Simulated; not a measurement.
# Sn4Cu3La2Ni, a composed functional +U: a self-consistent calculation at fixed positions

Program: an electronic-structure code (development build), plane waves with its own PAW datasets. The cell is a crystal's, with a point defect. It was generated, and needn't be a real material.

## Input

Lengths are in Å, energies in eV and positions fractional. Keys for the starting density, mixing and convergence are left out.

```yaml
crystal:
  lattice:
    - [4.520051, -0.133044, -0.061297]
    - [-0.133044, 4.428513, 0.018925]
    - [-0.144304, 0.044552, 10.607168]
  atoms:
    - { symbol: Sn, position: [0.001966, 0.554959, 0.866603] }
    - { symbol: Sn, position: [0.485803, 0.980078, 0.148694] }
    - { symbol: Cu, position: [0.000304, 0.502429, 0.658217] }
    - { symbol: Cu, position: [0.499958, 0.031678, 0.360578] }
    - { symbol: La, position: [0.046997, 0.527866, 0.247457] }
    - { symbol: La, position: [0.472843, 0.009767, 0.742855] }
    - { symbol: Sn, position: [0.029184, 0.016561, 0.480415] }
    - { symbol: Sn, position: [0.525922, 0.465557, 0.524322] }
    - { symbol: Cu, position: [0.98304, 0.044018, 0.987226] }
    - { symbol: Ni, position: [0.475063, 0.480864, 0.978924] }
kpoints:
  mp_grid: { grid: [4, 4, 2], shift: [0.0, 0.0, 0.0] }
magnetization:
  spin_polarized: false
scf:
  occupations: { method: gaussian, width: 0.0347 }
  lower_state_search: "off"
hamiltonian:
  pseudopotentials: { kind: paw }
  xc: { exchange: { rpbe: 0.68, rpw86: 0.32 }, correlation: lyp }
  hubbard:
    projectors: atomic
    sites:
      - { species: Cu, l: d, u_eff: 5.58 }
      - { species: Ni, l: d, u_eff: 6.26 }
basis:
  ecutwfc: 420
```

## Result

- Free energy: -62471.4876 eV per cell, -6247.1488 eV per atom (its zero depends on the PAW datasets)
- Energy extrapolated to zero smearing: -62471.4846 eV per cell
- Valence electrons: 153
- k-points at the start of the run: 20
- Spin: not polarised

Electrons near each atom are the smooth valence density's integral over a sphere (radii in Å: Sn 1.40, Cu 1.40, La 1.40, Ni 1.38). The spheres may overlap, only waves up to 11 Å⁻¹ are summed, and the values aren't ionic charges.

| Atom | Electrons |
|---|---|
| Sn 1 | 12.66 |
| Sn 2 | 12.46 |
| Cu 3 | 18.89 |
| Cu 4 | 18.92 |
| La 5 | 8.25 |
| La 6 | 8.23 |
| Sn 7 | 12.41 |
| Sn 8 | 12.46 |
| Cu 9 | 18.51 |
| Ni 10 | 17.59 |

Eigenvalues of the Hubbard occupation matrices (for one spin):

- Cu 3 3d: 0.99 0.99 0.99 0.99 0.99
- Cu 4 3d: 0.99 0.99 0.99 0.99 0.99
- Cu 9 3d: 0.99 0.99 0.99 0.99 0.99
- Ni 10 3d: 0.92 0.93 0.94 0.95 0.96

Long-wave Fourier components of the smooth valence density, as its integral over the cell times exp(-iG·r), in electrons:

| h k l | d, Å | Re | Im |
|---|---|---|---|
| 0 0 1 | 10.604 | 4.17 | 4.69 |
| 0 0 2 | 5.302 | 25.1 | 7.13 |
| 1 0 0 | 4.513 | 0.76 | -5.18 |
| 0 1 0 | 4.423 | 0.85 | -7.19 |
| 1 0 -1 | 4.193 | 5.46 | -27.9 |
| 1 0 1 | 4.113 | 2.08 | 25.8 |
| 0 1 1 | 4.092 | -3.89 | -30.9 |
| 0 1 -1 | 4.071 | 0.08 | 34.8 |
| 0 0 3 | 3.535 | 25.0 | 7.44 |
| 1 0 -2 | 3.483 | -0.62 | 9.50 |
| 0 1 2 | 3.408 | 4.76 | 5.66 |
| 1 0 2 | 3.392 | 0.07 | -6.09 |
| 0 1 -2 | 3.384 | 0.74 | -24.4 |
| 1 -1 0 | 3.257 | -10.7 | -4.03 |

This state isn't known to be the ground state.
